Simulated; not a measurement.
# CrS2Li, a composed functional: a self-consistent calculation at fixed positions

Program: an electronic-structure code (development build), plane waves with its own PAW datasets. The cell matches entry 4344371 of the Crystallography Open Database, at 0.998 times its volume per atom.

## Input

Lengths are in Å, energies in eV and positions fractional. Keys for the starting density, mixing and convergence are left out.

```yaml
crystal:
  lattice:
    - [1.726836, 2.990965, 0.0]
    - [-1.726836, 2.990965, 0.0]
    - [0.0, 0.0, 6.015946]
  atoms:
    - { symbol: Cr, position: [0.0, 0.0, 0.0], spin: 3.0 }
    - { symbol: S, position: [0.3333, 0.3334, 0.2247] }
    - { symbol: S, position: [0.6667, 0.6666, 0.7753] }
    - { symbol: Li, position: [0.0, 0.0, 0.5] }
kpoints:
  mp_grid: { grid: [4, 4, 2], shift: [0, 0, 0] }
magnetization:
  spin_polarized: true
scf:
  occupations: { method: cold, width: 0.0408 }
hamiltonian:
  pseudopotentials: { kind: paw }
  xc:
    exchange: pbe
    correlation: pbe
    exx: { coeff: 0.141, omega: 0.126 }
basis:
  ecutwfc: 420
```

## Result

The hybrid ran on the mesh above. Its free energy and density were then corrected to a 6×6×3 mesh, by adding the change that a PBE run showed between the two meshes.

- Free energy: -5391.1084 eV per cell, -1347.7771 eV per atom (its zero depends on the PAW datasets)
- Valence electrons: 29
- k-points at the start of the run: 14
- Spin: collinear
- Total spin moment of the cell: about 3.0 μB

Electrons near each atom are the smooth valence density's integral over a sphere (radii in Å: Cr 1.40, S 1.32, Li 1.40). The spheres may overlap, only waves up to 11 Å⁻¹ are summed, and the values aren't ionic charges. The spin moments are the program's own, from other spheres that don't overlap.

| Atom | Electrons | Spin moment, μB |
|---|---|---|
| Cr 1 | 13.41 | 2.78 |
| S 2 | 5.48 | -0.06 |
| S 3 | 5.48 | -0.06 |
| Li 4 | 2.76 | 0.00 |

Long-wave Fourier components of the smooth valence density, as its integral over the cell times exp(-iG·r), in electrons:

| h k l | d, Å | Re | Im |
|---|---|---|---|
| 0 0 1 | 6.016 | 11.5 | 0.00 |
| 0 0 2 | 3.008 | 6.10 | 0.00 |
| 0 1 0 | 2.991 | 8.50 | 0.00 |
| 1 1 0 | 2.991 | 8.50 | 0.00 |
| 1 0 0 | 2.991 | 8.50 | 0.00 |
| 0 1 1 | 2.678 | 2.90 | 0.00 |
| 0 1 -1 | 2.678 | 10.2 | 0.00 |
| 1 1 1 | 2.678 | 10.2 | 0.00 |
| 1 1 -1 | 2.678 | 2.90 | 0.00 |
| 1 0 1 | 2.678 | 2.90 | 0.00 |
| 1 0 -1 | 2.678 | 10.2 | 0.00 |
| 0 1 2 | 2.121 | 8.95 | 0.00 |
| 0 1 -2 | 2.121 | 10.1 | 0.00 |
| 1 0 2 | 2.121 | 8.94 | 0.00 |

This state isn't known to be the ground state.
